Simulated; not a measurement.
# H3Ni, r2SCAN: a self-consistent calculation at fixed positions

Program: an electronic-structure code (development build), plane waves with its own PAW datasets. The cell is a crystal's, with a point defect. It was generated, and needn't be a real material.

## Input

Lengths are in Å, energies in eV and positions fractional. Keys for the starting density, mixing and convergence are left out.

```yaml
crystal:
  lattice:
    - [3.744902, 0.003057, 0.061557]
    - [0.003057, 3.646101, 0.112069]
    - [0.061557, 0.112069, 3.599783]
  atoms:
    - { symbol: H, position: [0.496624, 0.979338, 0.01472] }
    - { symbol: H, position: [0.986277, 0.502121, 0.006403] }
    - { symbol: H, position: [0.999116, 0.971748, 0.505561] }
    - { symbol: Ni, position: [0.023641, 0.988351, 0.019861] }
kpoints:
  mp_grid: { grid: [5, 5, 5], shift: [0.5, 0.5, 0.0] }
magnetization:
  spin_polarized: false
scf:
  occupations: { method: methfessel_paxton, width: 0.0106 }
  lower_state_search: "off"
hamiltonian:
  pseudopotentials: { kind: paw }
  xc: r2scan
basis:
  ecutwfc: 500
```

## Result

- Free energy: -5890.4606 eV per cell, -1472.6151 eV per atom (its zero depends on the PAW datasets)
- Energy extrapolated to zero smearing: -5890.4606 eV per cell
- Valence electrons: 21
- k-points at the start of the run: 63
- Spin: not polarised

Electrons near each atom are the smooth valence density's integral over a sphere (radii in Å: H 0.66, Ni 1.38). The spheres may overlap, only waves up to 11 Å⁻¹ are summed, and the values aren't ionic charges.

| Atom | Electrons |
|---|---|
| H 1 | 0.57 |
| H 2 | 0.58 |
| H 3 | 0.60 |
| Ni 4 | 17.30 |

Long-wave Fourier components of the smooth valence density, as its integral over the cell times exp(-iG·r), in electrons:

| h k l | d, Å | Re | Im |
|---|---|---|---|
| 1 0 0 | 3.743 | 15.3 | -2.16 |
| 0 1 0 | 3.641 | 15.2 | 1.33 |
| 0 0 1 | 3.593 | 15.1 | -1.91 |
| 0 1 1 | 2.640 | 12.0 | -0.68 |
| 1 0 1 | 2.637 | 11.6 | -3.37 |
| 1 1 0 | 2.610 | 12.0 | -0.97 |
| 1 -1 0 | 2.610 | 11.7 | -2.89 |
| 1 0 -1 | 2.550 | 11.8 | -0.31 |
| 0 1 -1 | 2.482 | 11.4 | 2.42 |
| 1 1 1 | 2.183 | 9.61 | -2.35 |
| 1 -1 -1 | 2.133 | 9.66 | -1.08 |
| 1 -1 1 | 2.091 | 8.94 | -3.59 |
| 1 1 -1 | 2.047 | 9.46 | 0.31 |
| 2 0 0 | 1.872 | 10.6 | -2.81 |

This state isn't known to be the ground state.
